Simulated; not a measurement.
# LiBa2FSn6, PBE0: a self-consistent calculation at fixed positions

Program: an electronic-structure code (development build), plane waves with its own PAW datasets. The cell is a known structure type with other elements put in, at an estimated volume. It was generated, and needn't be a real material.

## Input

Lengths are in Å, energies in eV and positions fractional. Keys for the starting density, mixing and convergence are left out.

```yaml
crystal:
  lattice:
    - [0.0, 4.882324, 4.882324]
    - [4.882324, 0.0, 4.882324]
    - [4.882324, 4.882324, 0.0]
  atoms:
    - { symbol: Li, position: [0.5, 0.5, 0.5] }
    - { symbol: Ba, position: [0.25, 0.25, 0.25] }
    - { symbol: Ba, position: [0.75, 0.75, 0.75] }
    - { symbol: F, position: [0.0, 0.0, 0.0] }
    - { symbol: Sn, position: [0.767, 0.233, 0.233] }
    - { symbol: Sn, position: [0.233, 0.767, 0.233] }
    - { symbol: Sn, position: [0.233, 0.767, 0.767] }
    - { symbol: Sn, position: [0.767, 0.233, 0.767] }
    - { symbol: Sn, position: [0.233, 0.233, 0.767] }
    - { symbol: Sn, position: [0.767, 0.767, 0.233] }
kpoints:
  mp_grid: { grid: [2, 2, 2], shift: [0, 0, 0] }
magnetization:
  spin_polarized: false
scf:
  occupations: { method: fermi_dirac }
hamiltonian:
  pseudopotentials: { kind: paw }
  xc: pbe0
basis:
  ecutwfc: 420
```

## Result

The hybrid ran on the mesh above. Its free energy and density were then corrected to a 3×3×3 mesh, by adding the change that a PBE run showed between the two meshes.

- Free energy: -49085.0332 eV per cell, -4908.5033 eV per atom (its zero depends on the PAW datasets)
- Valence electrons: 114
- k-points at the start of the run: 3
- Spin: not polarised

Electrons near each atom are the smooth valence density's integral over a sphere (radii in Å: Li 1.40, Ba 1.40, F 0.96, Sn 1.40). The spheres may overlap, only waves up to 11 Å⁻¹ are summed, and the values aren't ionic charges.

| Atom | Electrons |
|---|---|
| Li 1 | 3.16 |
| Ba 2 | 7.48 |
| Ba 3 | 7.48 |
| F 4 | 6.90 |
| Sn 5 | 12.24 |
| Sn 6 | 12.24 |
| Sn 7 | 12.24 |
| Sn 8 | 12.24 |
| Sn 9 | 12.24 |
| Sn 10 | 12.24 |

Long-wave Fourier components of the smooth valence density, as its integral over the cell times exp(-iG·r), in electrons:

| h k l | d, Å | Re | Im |
|---|---|---|---|
| 0 0 1 | 5.638 | 11.4 | 0.00 |
| 0 1 0 | 5.638 | 11.4 | 0.00 |
| 1 0 0 | 5.638 | 11.4 | 0.00 |
| 1 1 1 | 5.638 | 11.4 | 0.00 |
| 0 1 1 | 4.882 | 18.4 | 0.00 |
| 1 0 1 | 4.882 | 18.4 | 0.00 |
| 1 1 0 | 4.882 | 18.4 | 0.00 |
| 0 1 -1 | 3.452 | -1.20 | 0.00 |
| 1 0 -1 | 3.452 | -1.20 | 0.00 |
| 1 1 2 | 3.452 | -1.20 | 0.00 |
| 1 2 1 | 3.452 | -1.20 | 0.00 |
| 1 -1 0 | 3.452 | -1.20 | 0.00 |
| 2 1 1 | 3.452 | -1.20 | 0.00 |
| 0 1 2 | 2.944 | 1.82 | 0.00 |

This state isn't known to be the ground state.
